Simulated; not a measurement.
# O6Ca4Rb2B2, r2SCAN: a self-consistent calculation at fixed positions

Program: an electronic-structure code (development build), plane waves with its own PAW datasets. The cell is a known structure type with other elements put in, then strained and with its atoms displaced. It was generated, and needn't be a real material.

## Input

Lengths are in Å, energies in eV and positions fractional. Keys for the starting density, mixing and convergence are left out.

```yaml
crystal:
  lattice:
    - [6.334251, -0.015982, 0.024189]
    - [-0.014826, 5.864203, 0.025128]
    - [0.022303, 0.024975, 5.718574]
  atoms:
    - { symbol: O, position: [0.231584, 0.755094, 0.033731] }
    - { symbol: O, position: [0.745007, 0.233254, 0.971415] }
    - { symbol: Ca, position: [0.476553, 0.742551, 0.359914] }
    - { symbol: Ca, position: [0.022873, 0.757101, 0.372709] }
    - { symbol: Ca, position: [0.969068, 0.251973, 0.631169] }
    - { symbol: Ca, position: [0.509781, 0.247017, 0.629766] }
    - { symbol: O, position: [0.243283, 0.957735, 0.63563] }
    - { symbol: O, position: [0.268065, 0.550122, 0.647153] }
    - { symbol: O, position: [0.721126, 0.037744, 0.340124] }
    - { symbol: O, position: [0.756249, 0.469673, 0.310839] }
    - { symbol: Rb, position: [0.740859, 0.719699, 0.915439] }
    - { symbol: Rb, position: [0.235398, 0.257871, 0.095379] }
    - { symbol: B, position: [0.241802, 0.770286, 0.776581] }
    - { symbol: B, position: [0.749458, 0.256492, 0.215833] }
kpoints:
  mp_grid: { grid: [3, 3, 3], shift: [0.0, 0.5, 0.5] }
magnetization:
  spin_polarized: false
scf:
  occupations: { method: gaussian, width: 0.0179 }
  lower_state_search: "off"
hamiltonian:
  pseudopotentials: { kind: paw }
  xc: r2scan
basis:
  ecutwfc: 500
```

## Result

- Free energy: -17576.7176 eV per cell, -1255.4798 eV per atom (its zero depends on the PAW datasets)
- Energy extrapolated to zero smearing: -17576.7176 eV per cell
- Valence electrons: 100
- k-points at the start of the run: 14
- Spin: not polarised

Electrons near each atom are the smooth valence density's integral over a sphere (radii in Å: O 0.95, Ca 1.40, Rb 1.40, B 1.15). The spheres may overlap, only waves up to 11 Å⁻¹ are summed, and the values aren't ionic charges.

| Atom | Electrons |
|---|---|
| O 1 | 5.80 |
| O 2 | 5.85 |
| Ca 3 | 8.67 |
| Ca 4 | 8.66 |
| Ca 5 | 8.60 |
| Ca 6 | 8.62 |
| O 7 | 5.92 |
| O 8 | 5.80 |
| O 9 | 5.81 |
| O 10 | 5.90 |
| Rb 11 | 7.57 |
| Rb 12 | 7.56 |
| B 13 | 4.65 |
| B 14 | 4.96 |

Long-wave Fourier components of the smooth valence density, as its integral over the cell times exp(-iG·r), in electrons:

| h k l | d, Å | Re | Im |
|---|---|---|---|
| 1 0 0 | 6.334 | -0.40 | -0.25 |
| 0 1 0 | 5.864 | -0.71 | 0.75 |
| 0 0 1 | 5.718 | -10.6 | -2.00 |
| 1 -1 0 | 4.314 | -11.5 | -1.16 |
| 1 1 0 | 4.292 | 11.8 | -0.72 |
| 1 0 1 | 4.261 | 10.6 | 2.58 |
| 1 0 -1 | 4.228 | -8.84 | 2.28 |
| 0 1 1 | 4.112 | 7.19 | -0.34 |
| 0 1 -1 | 4.076 | -10.3 | -0.90 |
| 1 1 1 | 3.452 | -3.35 | 0.13 |
| 1 -1 -1 | 3.446 | 2.40 | -0.88 |
| 1 -1 1 | 3.442 | 3.03 | 0.33 |
| 1 1 -1 | 3.414 | -2.54 | -2.28 |
| 2 0 0 | 3.167 | -16.3 | -1.89 |

This state isn't known to be the ground state.
